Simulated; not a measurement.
# Ni2In2Tm, a composed functional: a self-consistent calculation at fixed positions

Program: an electronic-structure code (development build), plane waves with its own PAW datasets. The cell is a known structure type with other elements put in, then strained and with its atoms displaced. It was generated, and needn't be a real material.

## Input

Lengths are in Å, energies in eV and positions fractional. Keys for the starting density, mixing and convergence are left out.

```yaml
crystal:
  lattice:
    - [-0.05406, 4.171613, -0.06983]
    - [4.176208, -0.05406, 0.028699]
    - [2.026187, 2.143664, -5.01236]
  atoms:
    - { symbol: Ni, position: [0.727704, 0.225869, 0.490686] }
    - { symbol: Ni, position: [0.223034, 0.758466, 0.517608] }
    - { symbol: In, position: [0.365437, 0.350028, 0.252485] }
    - { symbol: In, position: [0.686756, 0.610859, 0.73642] }
    - { symbol: Tm, position: [0.990628, 0.029601, 0.983703] }
kpoints:
  mp_grid: { grid: [5, 5, 4], shift: [0.0, 0.5, 0.0] }
magnetization:
  spin_polarized: false
scf:
  occupations: { method: fermi_dirac, width: 0.0975 }
  lower_state_search: "off"
hamiltonian:
  pseudopotentials: { kind: paw }
  xc:
    exchange: { pbe: { weight: 1.0, kappa: 0.694, mu: 0.2111 } }
    correlation: pbesol
basis:
  ecutwfc: 420
```

## Result

- Free energy: -35785.2563 eV per cell, -7157.0513 eV per atom (its zero depends on the PAW datasets)
- Energy extrapolated to zero smearing: -35785.0444 eV per cell
- Valence electrons: 85
- k-points at the start of the run: 51
- Spin: not polarised

Electrons near each atom are the smooth valence density's integral over a sphere (radii in Å: Ni 1.38, In 1.40, Tm 1.40). The spheres may overlap, only waves up to 11 Å⁻¹ are summed, and the values aren't ionic charges.

| Atom | Electrons |
|---|---|
| Ni 1 | 17.91 |
| Ni 2 | 18.17 |
| In 3 | 12.02 |
| In 4 | 12.23 |
| Tm 5 | 20.92 |

Long-wave Fourier components of the smooth valence density, as its integral over the cell times exp(-iG·r), in electrons:

| h k l | d, Å | Re | Im |
|---|---|---|---|
| 0 0 1 | 4.989 | -13.8 | 2.81 |
| 1 0 1 | 3.893 | 4.87 | 5.12 |
| 0 1 0 | 3.870 | 8.24 | -4.71 |
| 0 1 1 | 3.833 | -0.40 | -3.63 |
| 1 0 0 | 3.802 | 8.67 | 2.70 |
| 1 -1 0 | 2.988 | 2.51 | -3.26 |
| 1 1 1 | 2.913 | 3.79 | -5.19 |
| 1 0 2 | 2.643 | 18.3 | 2.62 |
| 0 1 -1 | 2.618 | 23.5 | -3.29 |
| 1 -1 1 | 2.602 | 40.5 | 6.49 |
| 0 1 2 | 2.585 | 30.7 | 2.13 |
| 1 0 -1 | 2.559 | 22.8 | -3.31 |
| 1 1 2 | 2.531 | 39.9 | 4.80 |
| 1 -1 -1 | 2.527 | 35.2 | 6.20 |

This state isn't known to be the ground state.
